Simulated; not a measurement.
# F2Ba2O2Pd, PBEsol +U with spin-orbit coupling: a self-consistent calculation at fixed positions

Program: an electronic-structure code (development build), plane waves with its own PAW datasets. The cell matches entry 7117865 of the Crystallography Open Database, at 1.005 times its volume per atom.

## Input

Lengths are in Å, energies in eV and positions fractional. Keys for the starting density, mixing and convergence are left out.

```yaml
crystal:
  lattice:
    - [0.0, 4.146679, 0.0]
    - [4.146679, 0.0, 0.0]
    - [2.073339, 2.073339, -7.034619]
  atoms:
    - { symbol: F, position: [0.75, 0.25, 0.5] }
    - { symbol: F, position: [0.25, 0.75, 0.5] }
    - { symbol: Ba, position: [0.3652, 0.3652, 0.2696] }
    - { symbol: Ba, position: [0.6348, 0.6348, 0.7304] }
    - { symbol: O, position: [0.5, 0.0, 0.0] }
    - { symbol: O, position: [0.0, 0.5, 0.0] }
    - { symbol: Pd, position: [0.0, 0.0, 0.0], spin: 1, spin_axis: [0.27205, 0.27205, -0.92303] }
kpoints:
  mp_grid: { grid: [5, 5, 3], shift: [0.5, 0.5, 0.5] }
magnetization:
  noncollinear: true
  spin_orbit: true
scf:
  occupations: { method: fermi_dirac, width: 0.0121 }
hamiltonian:
  pseudopotentials: { kind: paw_fr }
  xc: pbesol
  hubbard:
    projectors: all-electron-ortho-atomic
    sites: [{ species: Pd, l: d, u: 2.29, j: 0.44 }]
basis:
  ecutwfc: 420
```

## Result

- Free energy: -21372.3448 eV per cell, -3053.1921 eV per atom (its zero depends on the PAW datasets)
- Energy extrapolated to zero smearing: -21372.3439 eV per cell
- Valence electrons: 64
- k-points at the start of the run: 24
- Spin: spinor wavefunctions
- Total spin moment of the cell: about (0.0, 0.0, -0.2) μB

Electrons near each atom are the smooth valence density's integral over a sphere (radii in Å: F 0.96, Ba 1.40, O 0.95, Pd 1.40). The spheres may overlap, only waves up to 11 Å⁻¹ are summed, and the values aren't ionic charges. The spin moments are the program's own, under a smooth weight round each atom that overlaps its neighbours', so an atom can show some of a neighbour's spin and they needn't add up to the total.

| Atom | Electrons | Spin moment (x, y, z), μB |
|---|---|---|
| F 1 | 6.70 | 0.00, 0.00, 0.00 |
| F 2 | 6.70 | 0.00, 0.00, 0.00 |
| Ba 3 | 7.41 | 0.00, 0.00, 0.00 |
| Ba 4 | 7.41 | 0.00, 0.00, 0.00 |
| O 5 | 5.59 | 0.00, 0.00, -0.06 |
| O 6 | 5.59 | 0.00, 0.00, -0.06 |
| Pd 7 | 17.42 | 0.00, 0.00, -0.09 |

Eigenvalues of the Hubbard occupation matrices (spin and orbital together):

- Pd 7 4d: 0.57 0.57 0.92 0.95 0.95 0.96 0.98 0.99 0.99 0.99

Long-wave Fourier components of the smooth valence density, as its integral over the cell times exp(-iG·r), in electrons:

| h k l | d, Å | Re | Im |
|---|---|---|---|
| 0 0 1 | 7.035 | 12.5 | 0.00 |
| 0 1 0 | 3.978 | 6.79 | 0.00 |
| 1 0 0 | 3.978 | 6.79 | 0.00 |
| 0 1 1 | 3.978 | 6.79 | 0.00 |
| 1 0 1 | 3.978 | 6.79 | 0.00 |
| 0 0 2 | 3.517 | 25.9 | 0.00 |
| 0 1 -1 | 3.107 | 17.9 | 0.00 |
| 1 0 -1 | 3.107 | 17.9 | 0.00 |
| 0 1 2 | 3.107 | 17.9 | 0.00 |
| 1 0 2 | 3.107 | 17.9 | 0.00 |
| 1 -1 0 | 2.932 | -1.74 | 0.00 |
| 1 1 1 | 2.932 | -1.74 | 0.00 |
| 1 1 0 | 2.707 | 12.1 | 0.00 |
| 1 -1 1 | 2.707 | 12.1 | 0.00 |

This state isn't known to be the ground state.
